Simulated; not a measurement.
# Si2Zr2O8, a composed functional: a self-consistent calculation at fixed positions

Program: an electronic-structure code (development build), plane waves with its own PAW datasets. The cell is strained, with displaced atoms. It was generated, and needn't be a real material.

## Input

Lengths are in Å, energies in eV and positions fractional. Keys for the starting density, mixing and convergence are left out.

```yaml
crystal:
  lattice:
    - [-3.379679, 3.421611, 3.118692]
    - [3.33999, -3.420151, 3.073095]
    - [3.345626, 3.386097, -3.117074]
  atoms:
    - { symbol: Si, position: [0.368798, 0.612023, 0.72945] }
    - { symbol: Si, position: [0.578765, 0.382971, 0.20849] }
    - { symbol: Zr, position: [0.852389, 0.115494, 0.751354] }
    - { symbol: Zr, position: [0.104761, 0.87346, 0.230416] }
    - { symbol: O, position: [0.222045, 0.156412, 0.054799] }
    - { symbol: O, position: [0.219933, 0.685335, 0.90818] }
    - { symbol: O, position: [0.628687, 0.182614, 0.434806] }
    - { symbol: O, position: [0.206938, 0.288899, 0.565149] }
    - { symbol: O, position: [0.774016, 0.821828, 0.972671] }
    - { symbol: O, position: [0.780509, 0.726012, 0.432224] }
    - { symbol: O, position: [0.367874, 0.7802, 0.539977] }
    - { symbol: O, position: [0.817295, 0.377562, 0.074214] }
kpoints:
  mp_grid: { grid: [4, 4, 4], shift: [0.0, 0.0, 0.5] }
magnetization:
  spin_polarized: false
scf:
  occupations: { method: fermi_dirac, width: 0.0407 }
  lower_state_search: "off"
hamiltonian:
  pseudopotentials: { kind: paw }
  xc:
    exchange: { pbe: { weight: 1.0, kappa: 1.148, mu: 0.1471 } }
    correlation: pbe
basis:
  ecutwfc: 420
```

## Result

- Free energy: -14037.2434 eV per cell, -1169.7703 eV per atom (its zero depends on the PAW datasets)
- Energy extrapolated to zero smearing: -14037.2434 eV per cell
- Valence electrons: 80
- k-points at the start of the run: 32
- Spin: not polarised

Electrons near each atom are the smooth valence density's integral over a sphere (radii in Å: Si 1.40, Zr 1.40, O 0.95). The spheres may overlap, only waves up to 11 Å⁻¹ are summed, and the values aren't ionic charges.

| Atom | Electrons |
|---|---|
| Si 1 | 7.55 |
| Si 2 | 5.88 |
| Zr 3 | 10.01 |
| Zr 4 | 10.29 |
| O 5 | 5.86 |
| O 6 | 5.84 |
| O 7 | 5.64 |
| O 8 | 5.95 |
| O 9 | 5.81 |
| O 10 | 5.85 |
| O 11 | 5.81 |
| O 12 | 5.77 |

Long-wave Fourier components of the smooth valence density, as the integral over the cell of the density times exp(-iG·r), in electrons:

| h k l | d, Å | Re | Im |
|---|---|---|---|
| 1 -1 0 | 4.794 | 0.82 | 0.69 |
| 0 0 1 | 4.746 | 0.93 | -1.14 |
| 1 0 0 | 4.581 | 8.40 | 0.66 |
| 0 1 -1 | 4.580 | -3.57 | 1.54 |
| 1 0 -1 | 4.572 | 9.76 | 1.34 |
| 0 1 0 | 4.513 | 9.30 | 2.49 |
| 1 -1 1 | 3.404 | -19.4 | -6.44 |
| 1 -1 -1 | 3.342 | 21.2 | -1.63 |
| 1 1 -1 | 3.096 | 5.37 | -4.39 |
| 2 -1 0 | 2.740 | 4.96 | -1.59 |
| 1 -2 1 | 2.726 | 1.49 | -0.36 |
| 2 -1 -1 | 2.721 | -3.29 | 0.90 |
| 0 1 -2 | 2.721 | 5.23 | 0.71 |
| 1 0 1 | 2.709 | 8.46 | -0.65 |

This state isn't known to be the ground state.
